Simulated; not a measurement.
# YPb4Ti2, PBE: a self-consistent calculation at fixed positions

Program: an electronic-structure code (development build), plane waves with its own PAW datasets. The cell is a known structure type with other elements put in, at an estimated volume. It was generated, and needn't be a real material.

## Input

Lengths are in Å, energies in eV and positions fractional. Keys for the starting density, mixing and convergence are left out.

```yaml
crystal:
  lattice:
    - [-3.792966, 3.792966, 3.09902]
    - [3.792966, -3.792966, 3.09902]
    - [3.792966, 3.792966, -3.09902]
  atoms:
    - { symbol: "Y", position: [0.0, 0.0, 0.0] }
    - { symbol: Pb, position: [0.303, 0.303, 0.606] }
    - { symbol: Pb, position: [0.303, 0.697, 0.0] }
    - { symbol: Pb, position: [0.697, 0.697, 0.394] }
    - { symbol: Pb, position: [0.697, 0.303, 0.0] }
    - { symbol: Ti, position: [0.75, 0.25, 0.5] }
    - { symbol: Ti, position: [0.25, 0.75, 0.5] }
kpoints:
  mp_grid: { grid: [4, 4, 4], shift: [0.5, 0.5, 0.5] }
magnetization:
  spin_polarized: false
scf:
  occupations: { method: fermi_dirac }
  lower_state_search: "off"
hamiltonian:
  pseudopotentials: { kind: paw }
  xc: pbe
basis:
  ecutwfc: 420
```

## Result

- Free energy: -56473.3175 eV per cell, -8067.6168 eV per atom (its zero depends on the PAW datasets)
- Energy extrapolated to zero smearing: -56473.2182 eV per cell
- Valence electrons: 91
- k-points at the start of the run: 11
- Spin: not polarised

Electrons near each atom are the smooth valence density's integral over a sphere (radii in Å: Y 1.40, Pb 1.40, Ti 1.40). The spheres may overlap, only waves up to 11 Å⁻¹ are summed, and the values aren't ionic charges.

| Atom | Electrons |
|---|---|
| Y 1 | 8.76 |
| Pb 2 | 12.15 |
| Pb 3 | 12.15 |
| Pb 4 | 12.15 |
| Pb 5 | 12.15 |
| Ti 6 | 10.61 |
| Ti 7 | 10.61 |

Long-wave Fourier components of the smooth valence density, as its integral over the cell times exp(-iG·r), in electrons:

| h k l | d, Å | Re | Im |
|---|---|---|---|
| 0 0 1 | 5.364 | -6.97 | 0.00 |
| 1 -1 0 | 5.364 | -6.97 | 0.00 |
| 0 1 0 | 4.800 | -6.13 | 0.00 |
| 0 1 -1 | 4.800 | -6.13 | 0.00 |
| 1 0 0 | 4.800 | -6.13 | 0.00 |
| 1 0 -1 | 4.800 | -6.13 | 0.00 |
| 1 -1 1 | 3.793 | -5.41 | 0.00 |
| 1 -1 -1 | 3.793 | -5.41 | 0.00 |
| 1 1 -1 | 3.099 | 21.7 | 0.00 |
| 0 1 1 | 2.976 | 12.7 | 0.00 |
| 0 1 -2 | 2.976 | 12.7 | 0.00 |
| 1 0 1 | 2.976 | 12.7 | 0.00 |
| 1 0 -2 | 2.976 | 12.7 | 0.00 |
| 1 -2 0 | 2.976 | 12.7 | 0.00 |

This state isn't known to be the ground state.
